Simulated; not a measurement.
# F8Ag2Na2, r2SCAN: a self-consistent calculation at fixed positions

Program: an electronic-structure code (development build), plane waves with its own PAW datasets. The cell matches entry 1509326 of the Crystallography Open Database, at 1.048 times its volume per atom.

## Input

Lengths are in Å, energies in eV and positions fractional. Keys for the starting density, mixing and convergence are left out.

```yaml
crystal:
  lattice:
    - [0.0, 5.62691, 0.0]
    - [5.62691, 0.0, 0.0]
    - [2.813455, 2.813455, -5.362831]
  atoms:
    - { symbol: F, position: [0.798, 0.298, 0.746] }
    - { symbol: F, position: [0.298, 0.456, 0.746] }
    - { symbol: F, position: [0.456, 0.956, 0.746] }
    - { symbol: F, position: [0.956, 0.798, 0.746] }
    - { symbol: F, position: [0.702, 0.544, 0.254] }
    - { symbol: F, position: [0.202, 0.702, 0.254] }
    - { symbol: F, position: [0.044, 0.202, 0.254] }
    - { symbol: F, position: [0.544, 0.044, 0.254] }
    - { symbol: Ag, position: [0.5, 0.0, 0.0] }
    - { symbol: Ag, position: [0.0, 0.5, 0.0] }
    - { symbol: Na, position: [0.25, 0.25, 0.5] }
    - { symbol: Na, position: [0.75, 0.75, 0.5] }
kpoints:
  mp_grid: { grid: [4, 4, 4], shift: [0.0, 0.0, 0.0] }
magnetization:
  spin_polarized: false
scf:
  occupations: { method: fermi_dirac }
  lower_state_search: "off"
hamiltonian:
  pseudopotentials: { kind: paw }
  xc: r2scan
basis:
  ecutwfc: 500
```

## Result

- Free energy: -24662.5319 eV per cell, -2055.2110 eV per atom (its zero depends on the PAW datasets)
- Energy extrapolated to zero smearing: -24662.5318 eV per cell
- Valence electrons: 112
- k-points at the start of the run: 13
- Spin: not polarised

Electrons near each atom are the smooth valence density's integral over a sphere (radii in Å: F 0.96, Ag 1.40, Na 1.40). The spheres may overlap, only waves up to 11 Å⁻¹ are summed, and the values aren't ionic charges.

| Atom | Electrons |
|---|---|
| F 1 | 6.70 |
| F 2 | 6.70 |
| F 3 | 6.70 |
| F 4 | 6.70 |
| F 5 | 6.70 |
| F 6 | 6.70 |
| F 7 | 6.70 |
| F 8 | 6.70 |
| Ag 9 | 18.51 |
| Ag 10 | 18.51 |
| Na 11 | 8.23 |
| Na 12 | 8.23 |

Long-wave Fourier components of the smooth valence density, as its integral over the cell times exp(-iG·r), in electrons:

| h k l | d, Å | Re | Im |
|---|---|---|---|
| 0 0 1 | 5.363 | 15.2 | 0.00 |
| 1 1 1 | 3.979 | -25.6 | 0.00 |
| 1 -1 0 | 3.979 | -25.6 | 0.00 |
| 1 1 0 | 3.195 | -39.2 | 0.00 |
| 1 -1 1 | 3.195 | -39.2 | 0.00 |
| 1 -1 -1 | 3.195 | -39.2 | 0.00 |
| 1 1 2 | 3.195 | -39.2 | 0.00 |
| 0 2 1 | 2.813 | 13.6 | 0.00 |
| 2 0 1 | 2.813 | 13.6 | 0.00 |
| 0 0 2 | 2.681 | -5.39 | 0.00 |
| 0 2 0 | 2.491 | 9.45 | 0.00 |
| 2 0 0 | 2.491 | 9.45 | 0.00 |
| 0 2 2 | 2.491 | 9.45 | 0.00 |
| 2 0 2 | 2.491 | 9.45 | 0.00 |

This state isn't known to be the ground state.
